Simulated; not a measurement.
# Ir2O4, PBE: a self-consistent calculation at fixed positions

Program: an electronic-structure code (development build), plane waves with its own PAW datasets. The cell is strained, with displaced atoms. It was generated, and needn't be a real material.

## Input

Lengths are in Å, energies in eV and positions fractional. Keys for the starting density, mixing and convergence are left out.

```yaml
crystal:
  lattice:
    - [4.60677, -0.018449, -0.011702]
    - [-0.018449, 4.571465, 0.030523]
    - [-0.008182, 0.021344, 3.187187]
  atoms:
    - { symbol: Ir, position: [0.004034, 0.007661, 0.022301] }
    - { symbol: Ir, position: [0.512766, 0.485318, 0.505748] }
    - { symbol: O, position: [0.295598, 0.295698, 0.984241] }
    - { symbol: O, position: [0.197113, 0.797446, 0.489515] }
    - { symbol: O, position: [0.713613, 0.677132, 0.03163] }
    - { symbol: O, position: [0.824298, 0.17967, 0.504784] }
kpoints:
  mp_grid: { grid: [4, 4, 6], shift: [0.5, 0.5, 0.0] }
magnetization:
  spin_polarized: false
scf:
  occupations: { method: fermi_dirac }
  lower_state_search: "off"
hamiltonian:
  pseudopotentials: { kind: paw }
  xc: pbe
basis:
  ecutwfc: 420
```

## Result

- Free energy: -26134.7457 eV per cell, -4355.7909 eV per atom (its zero depends on the PAW datasets)
- Energy extrapolated to zero smearing: -26134.6913 eV per cell
- Valence electrons: 58
- k-points at the start of the run: 48
- Spin: not polarised

Electrons near each atom are the smooth valence density's integral over a sphere (radii in Å: Ir 1.40, O 0.95). The spheres may overlap, only waves up to 11 Å⁻¹ are summed, and the values aren't ionic charges.

| Atom | Electrons |
|---|---|
| Ir 1 | 16.60 |
| Ir 2 | 16.23 |
| O 3 | 5.75 |
| O 4 | 5.68 |
| O 5 | 5.71 |
| O 6 | 5.77 |

Long-wave Fourier components of the smooth valence density, as its integral over the cell times exp(-iG·r), in electrons:

| h k l | d, Å | Re | Im |
|---|---|---|---|
| 1 0 0 | 4.607 | 1.42 | 0.51 |
| 0 1 0 | 4.571 | 0.00 | -1.85 |
| 1 -1 0 | 3.258 | 23.3 | -1.71 |
| 1 1 0 | 3.232 | 22.5 | -1.02 |
| 0 0 1 | 3.187 | -0.23 | -1.68 |
| 0 1 1 | 2.631 | 12.6 | -1.40 |
| 1 0 -1 | 2.627 | 11.1 | 0.77 |
| 1 0 1 | 2.615 | 12.5 | -2.13 |
| 0 1 -1 | 2.598 | 9.61 | 1.13 |
| 2 0 0 | 2.303 | 3.33 | -0.51 |
| 1 -1 -1 | 2.293 | 12.1 | 0.87 |
| 0 2 0 | 2.285 | 3.93 | -1.00 |
| 1 1 1 | 2.276 | -13.2 | -1.55 |
| 1 -1 1 | 2.263 | 11.4 | -1.01 |

This state isn't known to be the ground state.
